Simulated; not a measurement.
# S, a composed functional: a self-consistent calculation at fixed positions

Program: an electronic-structure code (development build), plane waves with its own PAW datasets. The system is an isolated atom, molecule or cluster in a periodic box.

## Input

Lengths are in Å, energies in eV and positions fractional. Keys for the starting density, mixing and convergence are left out.

```yaml
crystal:
  lattice:
    - [9.324658, 0.0, 0.0]
    - [0.0, 9.47097, 0.0]
    - [0.0, 0.0, 9.165205]
  atoms:
    - { symbol: S, position: [0.5, 0.5, 0.5], spin: 1.4 }
  symmetry: { detect: false, time_reversal: true }
kpoints:
  mp_grid: { grid: [1, 1, 1], shift: [0, 0, 0] }
magnetization:
  spin_polarized: true
scf:
  occupations: { method: fermi_dirac, width: 0.0132 }
hamiltonian:
  pseudopotentials: { kind: paw }
  xc:
    exchange: pbe
    correlation: pbe
    exx: { coeff: 0.282, omega: 0.208 }
basis:
  ecutwfc: 420
```

## Result

- Free energy: -899.7476 eV per cell, -899.7476 eV per atom (its zero depends on the PAW datasets)
- Valence electrons: 6
- k-points at the start of the run: 1
- Spin: collinear
- Total spin moment of the cell: about 2.0 μB

Electrons near each atom are the smooth valence density's integral over a sphere (radii in Å: S 1.32). The spheres may overlap, only waves up to 11 Å⁻¹ are summed, and the values aren't ionic charges. The spin moments are the program's own, from other spheres that don't overlap.

| Atom | Electrons | Spin moment, μB |
|---|---|---|
| S 1 | 4.72 | 2.00 |

Long-wave Fourier components of the smooth valence density, as its integral over the cell times exp(-iG·r), in electrons:

| h k l | d, Å | Re | Im |
|---|---|---|---|
| 0 1 0 | 9.471 | -5.45 | 0.00 |
| 1 0 0 | 9.325 | -5.44 | 0.00 |
| 0 0 1 | 9.165 | -5.48 | 0.00 |
| 1 1 0 | 6.645 | 4.85 | 0.00 |
| 1 -1 0 | 6.645 | 5.06 | 0.00 |
| 0 1 1 | 6.586 | 4.99 | 0.00 |
| 0 1 -1 | 6.586 | 4.99 | 0.00 |
| 1 0 1 | 6.536 | 4.98 | 0.00 |
| 1 0 -1 | 6.536 | 4.98 | 0.00 |
| 1 1 1 | 5.380 | -4.44 | 0.00 |
| 1 1 -1 | 5.380 | -4.44 | 0.00 |
| 1 -1 1 | 5.380 | -4.63 | 0.00 |
| 1 -1 -1 | 5.380 | -4.63 | 0.00 |
| 0 2 0 | 4.736 | 4.12 | 0.00 |

This state isn't known to be the ground state.
